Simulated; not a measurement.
# S2Cu, a composed functional: a self-consistent calculation at fixed positions

Program: an electronic-structure code (development build), plane waves with its own PAW datasets. The cell is a known structure type with other elements put in, at an estimated volume. It was generated, and needn't be a real material.

## Input

Lengths are in Å, energies in eV and positions fractional. Keys for the starting density, mixing and convergence are left out.

```yaml
crystal:
  lattice:
    - [2.98614755, 0.0, 0.0]
    - [0.0, 2.98614755, 0.0]
    - [0.0, 0.0, 6.16117251]
  atoms:
    - { symbol: S, position: [0.5, 0.5, 0.295] }
    - { symbol: S, position: [0.5, 0.5, 0.705] }
    - { symbol: Cu, position: [0.0, 0.0, 0.0] }
kpoints:
  mp_grid: { grid: [6, 6, 3], shift: [0.5, 0.5, 0.5] }
magnetization:
  spin_polarized: false
scf:
  occupations: { method: fermi_dirac }
  lower_state_search: "off"
hamiltonian:
  pseudopotentials: { kind: paw }
  xc: { exchange: r2scan, correlation: pbesol }
basis:
  ecutwfc: 500
```

## Result

- Free energy: -8450.7587 eV per cell, -2816.9196 eV per atom (its zero depends on the PAW datasets)
- Energy extrapolated to zero smearing: -8450.7208 eV per cell
- Valence electrons: 31
- k-points at the start of the run: 12
- Spin: not polarised

Electrons near each atom are the smooth valence density's integral over a sphere (radii in Å: S 1.32, Cu 1.40). The spheres may overlap, only waves up to 11 Å⁻¹ are summed, and the values aren't ionic charges.

| Atom | Electrons |
|---|---|
| S 1 | 4.99 |
| S 2 | 4.99 |
| Cu 3 | 18.09 |

Long-wave Fourier components of the smooth valence density, as its integral over the cell times exp(-iG·r), in electrons:

| h k l | d, Å | Re | Im |
|---|---|---|---|
| 0 0 1 | 6.161 | 14.9 | 0.00 |
| 0 0 2 | 3.081 | 10.1 | 0.00 |
| 0 1 0 | 2.986 | 9.53 | 0.00 |
| 1 0 0 | 2.986 | 9.53 | 0.00 |
| 0 1 1 | 2.687 | 14.9 | 0.00 |
| 0 1 -1 | 2.687 | 14.9 | 0.00 |
| 1 0 1 | 2.687 | 14.9 | 0.00 |
| 1 0 -1 | 2.687 | 14.9 | 0.00 |
| 0 1 2 | 2.144 | 13.9 | 0.00 |
| 0 1 -2 | 2.144 | 13.9 | 0.00 |
| 1 0 2 | 2.144 | 13.9 | 0.00 |
| 1 0 -2 | 2.144 | 13.9 | 0.00 |
| 1 1 0 | 2.111 | 13.8 | 0.00 |
| 1 -1 0 | 2.111 | 13.8 | 0.00 |

This state isn't known to be the ground state.
